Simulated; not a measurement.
# Ge2Lu, PBE: a self-consistent calculation at fixed positions

Program: an electronic-structure code (development build), plane waves with its own PAW datasets. The cell is a known structure type with other elements put in, then strained and with its atoms displaced. It was generated, and needn't be a real material.

## Input

Lengths are in Å, energies in eV and positions fractional. Keys for the starting density, mixing and convergence are left out.

```yaml
crystal:
  lattice:
    - [3.776491, -0.029997, -0.047957]
    - [-1.914224, 3.338281, 0.001412]
    - [-0.054785, -0.029768, 4.281048]
  atoms:
    - { symbol: Ge, position: [0.32607, 0.677648, 0.508072] }
    - { symbol: Ge, position: [0.660457, 0.337391, 0.492325] }
    - { symbol: Lu, position: [0.023494, 0.002325, 0.004002] }
kpoints:
  mp_grid: { grid: [6, 5, 4], shift: [0.0, 0.0, 0.0] }
magnetization:
  spin_polarized: false
scf:
  occupations: { method: fermi_dirac }
  lower_state_search: "off"
hamiltonian:
  pseudopotentials: { kind: paw }
  xc: pbe
basis:
  ecutwfc: 420
```

## Result

- Free energy: -23321.6990 eV per cell, -7773.8997 eV per atom (its zero depends on the PAW datasets)
- Energy extrapolated to zero smearing: -23321.6825 eV per cell
- Valence electrons: 53
- k-points at the start of the run: 62
- Spin: not polarised

Electrons near each atom are the smooth valence density's integral over a sphere (radii in Å: Ge 1.40, Lu 1.40). The spheres may overlap, only waves up to 11 Å⁻¹ are summed, and the values aren't ionic charges.

| Atom | Electrons |
|---|---|
| Ge 1 | 13.78 |
| Ge 2 | 13.78 |
| Lu 3 | 22.98 |

Long-wave Fourier components of the smooth valence density, as its integral over the cell times exp(-iG·r), in electrons:

| h k l | d, Å | Re | Im |
|---|---|---|---|
| 0 0 1 | 4.280 | -2.52 | -0.48 |
| 0 1 0 | 3.323 | 8.29 | 0.20 |
| 1 -1 0 | 3.305 | 7.30 | -3.38 |
| 1 0 0 | 3.260 | 7.67 | -3.09 |
| 0 1 -1 | 2.643 | 25.2 | -0.26 |
| 1 -1 -1 | 2.636 | 25.7 | -0.79 |
| 1 0 -1 | 2.631 | 23.8 | -1.58 |
| 0 1 1 | 2.607 | 23.4 | -1.00 |
| 1 -1 1 | 2.597 | 23.9 | -1.72 |
| 1 0 1 | 2.558 | 24.7 | -2.27 |
| 0 0 2 | 2.140 | 28.6 | -0.71 |
| 1 -2 0 | 1.924 | 26.0 | 0.50 |
| 1 1 0 | 1.897 | 25.6 | -1.98 |
| 2 -1 0 | 1.888 | 25.1 | -1.44 |

This state isn't known to be the ground state.
